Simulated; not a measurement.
# Al2HgS4, r2SCAN: a self-consistent calculation at fixed positions

Program: an electronic-structure code (development build), plane waves with its own PAW datasets. The cell is strained, with displaced atoms. It was generated, and needn't be a real material.

## Input

Lengths are in Å, energies in eV and positions fractional. Keys for the starting density, mixing and convergence are left out.

```yaml
crystal:
  lattice:
    - [0.095021, 5.363278, -0.072725]
    - [5.414892, 0.095021, 0.131877]
    - [2.631682, 2.79713, -5.377127]
  atoms:
    - { symbol: Al, position: [0.493556, 0.468637, 0.996123] }
    - { symbol: Hg, position: [0.003117, 0.990013, 0.9877] }
    - { symbol: Al, position: [0.747111, 0.257356, 0.508365] }
    - { symbol: S, position: [0.348809, 0.424258, 0.755895] }
    - { symbol: S, position: [0.558662, 0.129843, 0.279874] }
    - { symbol: S, position: [0.88255, 0.869815, 0.721501] }
    - { symbol: S, position: [0.135782, 0.610608, 0.285661] }
kpoints:
  mp_grid: { grid: [4, 4, 4], shift: [0.0, 0.5, 0.5] }
magnetization:
  spin_polarized: false
scf:
  occupations: { method: cold, width: 0.1242 }
  lower_state_search: "off"
hamiltonian:
  pseudopotentials: { kind: paw }
  xc: r2scan
basis:
  ecutwfc: 500
```

## Result

- Free energy: -18537.8474 eV per cell, -2648.2639 eV per atom (its zero depends on the PAW datasets)
- Energy extrapolated to zero smearing: -18537.8474 eV per cell
- Valence electrons: 50
- k-points at the start of the run: 32
- Spin: not polarised

Electrons near each atom are the smooth valence density's integral over a sphere (radii in Å: Al 1.40, Hg 1.40, S 1.32). The spheres may overlap, only waves up to 11 Å⁻¹ are summed, and the values aren't ionic charges.

| Atom | Electrons |
|---|---|
| Al 1 | 2.39 |
| Hg 2 | 18.64 |
| Al 3 | 2.04 |
| S 4 | 5.46 |
| S 5 | 5.40 |
| S 6 | 5.39 |
| S 7 | 5.36 |

Long-wave Fourier components of the smooth valence density, as the integral over the cell of the density times exp(-iG·r), in electrons:

| h k l | d, Å | Re | Im |
|---|---|---|---|
| 0 0 1 | 5.401 | 14.3 | 1.48 |
| 0 1 0 | 4.931 | 13.6 | 0.14 |
| 1 0 1 | 4.854 | 13.3 | 1.09 |
| 1 0 0 | 4.749 | 14.3 | -1.38 |
| 0 1 1 | 4.746 | 12.8 | 2.05 |
| 1 1 1 | 3.877 | 14.6 | 2.23 |
| 1 -1 0 | 3.740 | 14.5 | -1.01 |
| 1 1 0 | 3.171 | 13.4 | 12.1 |
| 1 -1 1 | 3.152 | 12.8 | 10.9 |
| 1 1 2 | 3.128 | 12.8 | -8.35 |
| 0 1 -1 | 3.065 | 12.9 | -0.04 |
| 1 0 2 | 3.027 | 14.0 | 2.39 |
| 1 -1 -1 | 3.002 | 15.6 | -11.7 |
| 1 0 -1 | 2.951 | 12.1 | -2.69 |

This state isn't known to be the ground state.
